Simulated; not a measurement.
# Ho2BaNiO5, PBE: a self-consistent calculation at fixed positions

Program: an electronic-structure code (development build), plane waves with its own PAW datasets. The cell is strained, with displaced atoms. It was generated, and needn't be a real material.

## Input

Lengths are in Å, energies in eV and positions fractional. Keys for the starting density, mixing and convergence are left out.

```yaml
crystal:
  lattice:
    - [0.096494, 5.549794, 0.034036]
    - [3.659251, 0.063206, -0.040935]
    - [1.939319, 2.773035, -5.506767]
  atoms:
    - { symbol: Ho, position: [0.213732, 0.72186, 0.570229], spin: 4.0 }
    - { symbol: Ho, position: [0.829637, 0.244517, 0.412651], spin: 4.0 }
    - { symbol: Ba, position: [0.503986, 0.463516, 0.014623], spin: 0.0 }
    - { symbol: Ni, position: [0.050212, 0.949754, 0.979629], spin: 2.0 }
    - { symbol: O, position: [0.394266, 0.146548, 0.701803], spin: 0.0 }
    - { symbol: O, position: [0.895895, 0.202723, 0.698919], spin: 0.0 }
    - { symbol: O, position: [0.634344, 0.835191, 0.30099], spin: 0.0 }
    - { symbol: O, position: [0.129529, 0.856758, 0.275555], spin: 0.0 }
    - { symbol: O, position: [0.01142, 0.48501, 0.973278], spin: 0.0 }
kpoints:
  mp_grid: { grid: [4, 5, 3], shift: [0.5, 0.0, 0.5] }
magnetization:
  spin_polarized: true
scf:
  occupations: { method: fermi_dirac }
hamiltonian:
  pseudopotentials: { kind: paw }
  xc: pbe
basis:
  ecutwfc: 420
```

## Result

- Free energy: -37273.7894 eV per cell, -4141.5322 eV per atom (its zero depends on the PAW datasets)
- Energy extrapolated to zero smearing: -37273.7220 eV per cell
- Valence electrons: 100
- k-points at the start of the run: 30
- Spin: collinear
- Total spin moment of the cell: about 9.2 μB

Electrons near each atom are the smooth valence density's integral over a sphere (radii in Å: Ho 1.40, Ba 1.40, Ni 1.38, O 0.95). The spheres may overlap, only waves up to 11 Å⁻¹ are summed, and the values aren't ionic charges. The spin moments are the program's own, from other spheres that don't overlap.

| Atom | Electrons | Spin moment, μB |
|---|---|---|
| Ho 1 | 19.29 | 3.75 |
| Ho 2 | 19.29 | 3.74 |
| Ba 3 | 7.47 | 0.00 |
| Ni 4 | 18.55 | 1.01 |
| O 5 | 5.70 | 0.09 |
| O 6 | 5.74 | 0.09 |
| O 7 | 5.69 | 0.07 |
| O 8 | 5.78 | 0.09 |
| O 9 | 5.84 | 0.07 |

Long-wave Fourier components of the smooth valence density, as its integral over the cell times exp(-iG·r), in electrons:

| h k l | d, Å | Re | Im |
|---|---|---|---|
| 0 0 1 | 5.502 | -8.89 | 0.50 |
| 1 0 0 | 4.979 | 26.5 | -6.77 |
| 1 0 1 | 4.928 | 19.7 | -3.00 |
| 0 1 1 | 3.494 | 5.26 | 1.83 |
| 0 1 0 | 3.447 | 12.4 | 2.26 |
| 1 1 1 | 3.103 | -13.2 | 0.45 |
| 1 0 -1 | 3.078 | -6.97 | -3.66 |
| 1 0 2 | 3.042 | -2.93 | 1.11 |
| 1 -1 0 | 3.005 | -16.3 | -2.33 |
| 2 0 1 | 2.773 | 26.0 | -9.69 |
| 0 0 2 | 2.751 | 18.8 | 4.56 |
| 1 1 2 | 2.717 | 32.0 | 3.96 |
| 1 1 0 | 2.689 | 33.4 | -2.08 |
| 1 -1 -1 | 2.666 | 24.9 | -11.6 |

This state isn't known to be the ground state. An open f shell has many self-consistent states, and a run often ends in a higher one.
